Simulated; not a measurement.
# GaNHo3, PBE: a self-consistent calculation at fixed positions

Program: an electronic-structure code (development build), plane waves with its own PAW datasets. The cell is a known structure type with other elements put in, then strained and with its atoms displaced. It was generated, and needn't be a real material.

## Input

Lengths are in Å, energies in eV and positions fractional. Keys for the starting density, mixing and convergence are left out.

```yaml
crystal:
  lattice:
    - [4.726561, -0.054227, 0.023235]
    - [-0.054227, 4.633515, 0.006175]
    - [0.023235, 0.006175, 4.718074]
  atoms:
    - { symbol: Ga, position: [0.993501, 0.001298, 0.995839] }
    - { symbol: "N", position: [0.49789, 0.498505, 0.484844] }
    - { symbol: Ho, position: [0.491897, 0.50393, 0.025742] }
    - { symbol: Ho, position: [0.013954, 0.520855, 0.490981] }
    - { symbol: Ho, position: [0.48771, 0.999503, 0.499684] }
kpoints:
  mp_grid: { grid: [4, 4, 4], shift: [0.0, 0.5, 0.5] }
magnetization:
  spin_polarized: false
scf:
  occupations: { method: fermi_dirac }
  lower_state_search: "off"
hamiltonian:
  pseudopotentials: { kind: paw }
  xc: pbe
basis:
  ecutwfc: 420
```

## Result

- Free energy: -38121.9916 eV per cell, -7624.3983 eV per atom (its zero depends on the PAW datasets)
- Energy extrapolated to zero smearing: -38121.0603 eV per cell
- Valence electrons: 81
- k-points at the start of the run: 32
- Spin: not polarised

Electrons near each atom are the smooth valence density's integral over a sphere (radii in Å: Ga 1.40, N 1.02, Ho 1.40). The spheres may overlap, only waves up to 11 Å⁻¹ are summed, and the values aren't ionic charges.

| Atom | Electrons |
|---|---|
| Ga 1 | 11.94 |
| N 2 | 4.95 |
| Ho 3 | 19.13 |
| Ho 4 | 19.09 |
| Ho 5 | 19.10 |

Long-wave Fourier components of the smooth valence density, as its integral over the cell times exp(-iG·r), in electrons:

| h k l | d, Å | Re | Im |
|---|---|---|---|
| 1 0 0 | 4.725 | -10.4 | -3.32 |
| 0 0 1 | 4.718 | -10.6 | -3.92 |
| 0 1 0 | 4.633 | -10.2 | 2.57 |
| 1 0 1 | 3.355 | -1.09 | 4.31 |
| 1 -1 0 | 3.347 | -1.09 | -0.11 |
| 1 0 -1 | 3.322 | -0.66 | -0.06 |
| 0 1 1 | 3.310 | -0.90 | 2.12 |
| 0 1 -1 | 3.301 | -1.22 | -5.35 |
| 1 1 0 | 3.270 | -0.68 | 2.74 |
| 1 -1 1 | 2.736 | 43.3 | 1.44 |
| 1 -1 -1 | 2.724 | 42.9 | 4.21 |
| 1 1 1 | 2.699 | 42.7 | -2.58 |
| 1 1 -1 | 2.677 | 42.0 | 0.21 |
| 2 0 0 | 2.363 | 43.9 | 1.65 |

This state isn't known to be the ground state.
